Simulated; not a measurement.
# ScTl2Se2, PBE: a self-consistent calculation at fixed positions

Program: an electronic-structure code (development build), plane waves with its own PAW datasets. The cell is a known structure type with other elements put in, then strained and with its atoms displaced. It was generated, and needn't be a real material.

## Input

Lengths are in Å, energies in eV and positions fractional. Keys for the starting density, mixing and convergence are left out.

```yaml
crystal:
  lattice:
    - [-2.922918, 2.937964, -0.019885]
    - [2.964954, -0.005917, 7.208665]
    - [3.023826, 3.038376, -0.026863]
  atoms:
    - { symbol: Sc, position: [0.502174, 0.988833, 0.477316] }
    - { symbol: Tl, position: [0.249055, 0.485085, 0.232252] }
    - { symbol: Tl, position: [0.744901, 0.479295, 0.764472] }
    - { symbol: Se, position: [0.125125, 0.291214, 0.857251] }
    - { symbol: Se, position: [0.863296, 0.694394, 0.102123] }
kpoints:
  mp_grid: { grid: [5, 3, 5], shift: [0.5, 0.5, 0.0] }
magnetization:
  spin_polarized: false
scf:
  occupations: { method: fermi_dirac, width: 0.0122 }
  lower_state_search: "off"
hamiltonian:
  pseudopotentials: { kind: paw }
  xc: pbe
basis:
  ecutwfc: 420
```

## Result

- Free energy: -35956.0246 eV per cell, -7191.2049 eV per atom (its zero depends on the PAW datasets)
- Energy extrapolated to zero smearing: -35956.0227 eV per cell
- Valence electrons: 69
- k-points at the start of the run: 38
- Spin: not polarised

Electrons near each atom are the smooth valence density's integral over a sphere (radii in Å: Sc 1.40, Tl 1.40, Se 1.40). The spheres may overlap, only waves up to 11 Å⁻¹ are summed, and the values aren't ionic charges.

| Atom | Electrons |
|---|---|
| Sc 1 | 9.18 |
| Tl 2 | 11.75 |
| Tl 3 | 11.78 |
| Se 4 | 15.38 |
| Se 5 | 15.24 |

Long-wave Fourier components of the smooth valence density, as its integral over the cell times exp(-iG·r), in electrons:

| h k l | d, Å | Re | Im |
|---|---|---|---|
| 0 1 0 | 7.212 | -21.9 | -2.27 |
| 0 0 1 | 4.123 | 12.5 | 1.26 |
| 0 1 1 | 4.095 | 2.35 | 0.20 |
| 1 -1 0 | 3.993 | 4.97 | 0.52 |
| 1 0 0 | 3.973 | 9.44 | 0.73 |
| 0 2 0 | 3.606 | 3.31 | 2.84 |
| 0 1 -1 | 3.220 | -28.1 | 1.94 |
| 0 2 1 | 3.180 | -27.2 | -6.45 |
| 1 -2 0 | 3.154 | -28.0 | 2.10 |
| 1 1 0 | 3.124 | -26.0 | -1.94 |
| 1 0 1 | 2.987 | 13.8 | 3.92 |
| 1 -1 -1 | 2.972 | 13.0 | -2.80 |
| 1 -1 1 | 2.775 | 13.3 | -1.27 |
| 1 0 -1 | 2.750 | 17.7 | -0.78 |

This state isn't known to be the ground state.
